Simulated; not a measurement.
# PtAlF4, a composed functional: a self-consistent calculation at fixed positions

Program: an electronic-structure code (development build), plane waves with its own PAW datasets. The cell is a slab in vacuum. It was generated, and needn't be a real material.

## Input

Lengths are in Å, energies in eV and positions fractional. Keys for the starting density, mixing and convergence are left out.

```yaml
crystal:
  lattice:
    - [3.411922, 0.0, 0.0]
    - [-0.009803, -3.322166, 0.0]
    - [0.0, 0.0, 14.047902]
  atoms:
    - { symbol: Pt, position: [0.506372, 0.544748, 0.04632] }
    - { symbol: Al, position: [0.014941, 0.049085, 0.259501] }
    - { symbol: F, position: [0.945641, 0.507423, 0.260336] }
    - { symbol: F, position: [0.464575, 0.013736, 0.25532] }
    - { symbol: F, position: [0.96345, 0.039299, 0.378108] }
    - { symbol: F, position: [0.977412, 0.03, 0.14168] }
kpoints:
  mp_grid: { grid: [5, 5, 1], shift: [0.5, 0.5, 0.0] }
magnetization:
  spin_polarized: false
scf:
  occupations: { method: fermi_dirac }
  lower_state_search: "off"
hamiltonian:
  pseudopotentials: { kind: paw }
  xc: { exchange: r2scan, correlation: pbesol }
basis:
  ecutwfc: 500
```

## Result

- Free energy: -16336.5754 eV per cell, -2722.7626 eV per atom (its zero depends on the PAW datasets)
- Energy extrapolated to zero smearing: -16336.4389 eV per cell
- Valence electrons: 49
- k-points at the start of the run: 13
- Spin: not polarised

Electrons near each atom are the smooth valence density's integral over a sphere (radii in Å: Pt 1.40, Al 1.40, F 0.96). The spheres may overlap, only waves up to 11 Å⁻¹ are summed, and the values aren't ionic charges.

| Atom | Electrons |
|---|---|
| Pt 1 | 16.36 |
| Al 2 | 8.06 |
| F 3 | 6.97 |
| F 4 | 6.96 |
| F 5 | 6.72 |
| F 6 | 6.80 |

Long-wave Fourier components of the smooth valence density, as its integral over the cell times exp(-iG·r), in electrons:

| h k l | d, Å | Re | Im |
|---|---|---|---|
| 0 0 1 | 14.048 | 15.1 | -31.8 |
| 0 0 2 | 7.024 | -3.03 | -7.13 |
| 0 0 3 | 4.683 | 9.88 | -4.76 |
| 0 0 4 | 3.512 | 6.01 | -10.8 |
| 1 0 0 | 3.412 | -0.07 | 3.20 |
| 0 1 0 | 3.322 | 0.55 | 0.32 |
| 1 0 1 | 3.316 | -9.67 | -5.42 |
| 1 0 -1 | 3.316 | -14.1 | 5.31 |
| 0 1 1 | 3.233 | -12.2 | -2.14 |
| 0 1 -1 | 3.233 | -9.60 | 8.96 |
| 1 0 2 | 3.069 | -10.9 | 6.18 |
| 1 0 -2 | 3.069 | -10.0 | -6.73 |
| 0 1 2 | 3.003 | -8.07 | 8.55 |
| 0 1 -2 | 3.003 | -12.1 | -2.40 |

This state isn't known to be the ground state.
